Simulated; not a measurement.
# MnCo, LDA: a self-consistent calculation at fixed positions

Program: an electronic-structure code (development build), plane waves with its own PAW datasets. The cell is a known structure type with other elements put in, at an estimated volume. It was generated, and needn't be a real material.

## Input

Lengths are in Å, energies in eV and positions fractional. Keys for the starting density, mixing and convergence are left out.

```yaml
crystal:
  lattice:
    - [2.56916758, 0.0, 0.0]
    - [-1.28458379, 2.22496439, 0.0]
    - [0.0, 0.0, 4.16205148]
  atoms:
    - { symbol: Mn, position: [0.333333333, 0.666666667, 0.25], spin: 4.12, spin_axis: [0.0, 0.0, 1.0] }
    - { symbol: Co, position: [0.666666667, 0.333333333, 0.75], spin: 2.75, spin_axis: [0.86603, 0.0, 0.5] }
kpoints:
  mp_grid: { grid: [8, 8, 4], shift: [0.0, 0.0, 0.0] }
magnetization:
  noncollinear: true
  spin_orbit: false
scf:
  occupations: { method: fermi_dirac, width: 0.1447 }
hamiltonian:
  pseudopotentials: { kind: paw }
  xc: lda
basis:
  ecutwfc: 420
```

## Result

The moments were held by a constraint that the input above leaves out: spin_locking {"lock_directions": true}.

- Free energy: -8903.6373 eV per cell, -4451.8186 eV per atom (its zero depends on the PAW datasets)
- Energy extrapolated to zero smearing: -8903.5132 eV per cell
- Valence electrons: 32
- k-points at the start of the run: 30
- Spin: spinor wavefunctions
- Total spin moment of the cell: about (0.2, 0.0, 0.1) μB

Electrons near each atom are the smooth valence density's integral over a sphere (radii in Å: Mn 1.40, Co 1.39). The spheres may overlap, only waves up to 11 Å⁻¹ are summed, and the values aren't ionic charges. The spin moments are the program's own, under a smooth weight round each atom that overlaps its neighbours', so an atom can show some of a neighbour's spin and they needn't add up to the total.

| Atom | Electrons | Spin moment (x, y, z), μB |
|---|---|---|
| Mn 1 | 14.82 | 0.00, 0.00, 0.00 |
| Co 2 | 16.90 | 0.18, 0.00, 0.10 |

Long-wave Fourier components of the smooth valence density, as its integral over the cell times exp(-iG·r), in electrons:

| h k l | d, Å | Re | Im |
|---|---|---|---|
| 0 0 1 | 4.162 | 0.00 | 2.15 |
| 0 1 0 | 2.225 | -9.30 | -1.87 |
| 1 0 0 | 2.225 | -9.30 | 1.87 |
| 1 -1 0 | 2.225 | -9.30 | -1.87 |
| 0 0 2 | 2.081 | -17.6 | 0.00 |
| 0 1 1 | 1.962 | 14.4 | -1.05 |
| 0 1 -1 | 1.962 | -14.4 | 1.05 |
| 1 0 1 | 1.962 | -14.4 | -1.05 |
| 1 0 -1 | 1.962 | 14.4 | 1.05 |
| 1 -1 1 | 1.962 | 14.4 | -1.05 |
| 1 -1 -1 | 1.962 | -14.4 | 1.05 |
| 0 1 2 | 1.520 | 6.22 | 1.64 |
| 0 1 -2 | 1.520 | 6.22 | 1.64 |
| 1 0 2 | 1.520 | 6.22 | -1.64 |
